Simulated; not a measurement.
# Ge3Pd3Mn3, PBE: a self-consistent calculation at fixed positions

Program: an electronic-structure code (development build), plane waves with its own PAW datasets. The cell matches entry 1535991 of the Crystallography Open Database, at 0.988 times its volume per atom.

## Input

Lengths are in Å, energies in eV and positions fractional. Keys for the starting density, mixing and convergence are left out.

```yaml
crystal:
  lattice:
    - [3.306221, 5.72654, 0.0]
    - [-3.306221, 5.72654, 0.0]
    - [0.0, 0.0, 3.562691]
  atoms:
    - { symbol: Ge, position: [0.3333, 0.3334, 0.0] }
    - { symbol: Ge, position: [0.6667, 0.6666, 0.0] }
    - { symbol: Ge, position: [0.0, 0.0, 0.5] }
    - { symbol: Pd, position: [0.2589, 0.7411, 0.0] }
    - { symbol: Pd, position: [0.7411, 0.0, 0.0] }
    - { symbol: Pd, position: [0.0, 0.2589, 0.0] }
    - { symbol: Mn, position: [0.5914, 0.4086, 0.5] }
    - { symbol: Mn, position: [0.4086, 0.0, 0.5] }
    - { symbol: Mn, position: [0.0, 0.5914, 0.5] }
kpoints:
  mp_grid: { grid: [3, 3, 5], shift: [0.0, 0.0, 0.0] }
magnetization:
  spin_polarized: false
scf:
  occupations: { method: fermi_dirac }
  lower_state_search: "off"
hamiltonian:
  pseudopotentials: { kind: paw }
  xc: pbe
basis:
  ecutwfc: 420
```

## Result

- Free energy: -45499.0333 eV per cell, -5055.4481 eV per atom (its zero depends on the PAW datasets)
- Energy extrapolated to zero smearing: -45498.7413 eV per cell
- Valence electrons: 141
- k-points at the start of the run: 12
- Spin: not polarised

Electrons near each atom are the smooth valence density's integral over a sphere (radii in Å: Ge 1.40, Pd 1.40, Mn 1.40). The spheres may overlap, only waves up to 11 Å⁻¹ are summed, and the values aren't ionic charges.

| Atom | Electrons |
|---|---|
| Ge 1 | 13.21 |
| Ge 2 | 13.21 |
| Ge 3 | 13.47 |
| Pd 4 | 17.55 |
| Pd 5 | 17.55 |
| Pd 6 | 17.55 |
| Mn 7 | 14.27 |
| Mn 8 | 14.27 |
| Mn 9 | 14.27 |

Long-wave Fourier components of the smooth valence density, as its integral over the cell times exp(-iG·r), in electrons:

| h k l | d, Å | Re | Im |
|---|---|---|---|
| 0 1 0 | 5.726 | 4.95 | 0.00 |
| 1 0 0 | 5.726 | 4.96 | 0.00 |
| 1 1 0 | 5.726 | 4.96 | 0.00 |
| 0 0 1 | 3.563 | 15.6 | 0.00 |
| 1 2 0 | 3.306 | 2.70 | 4.38 |
| 1 -1 0 | 3.306 | 2.70 | 4.38 |
| 2 1 0 | 3.306 | 2.70 | -4.38 |
| 0 1 1 | 3.025 | -1.92 | 0.00 |
| 0 1 -1 | 3.025 | -1.92 | 0.00 |
| 1 0 1 | 3.025 | -1.91 | 0.00 |
| 1 0 -1 | 3.025 | -1.91 | 0.00 |
| 1 1 1 | 3.025 | -1.91 | 0.00 |
| 1 1 -1 | 3.025 | -1.91 | 0.00 |
| 0 2 0 | 2.863 | 7.26 | 0.00 |

This state isn't known to be the ground state.
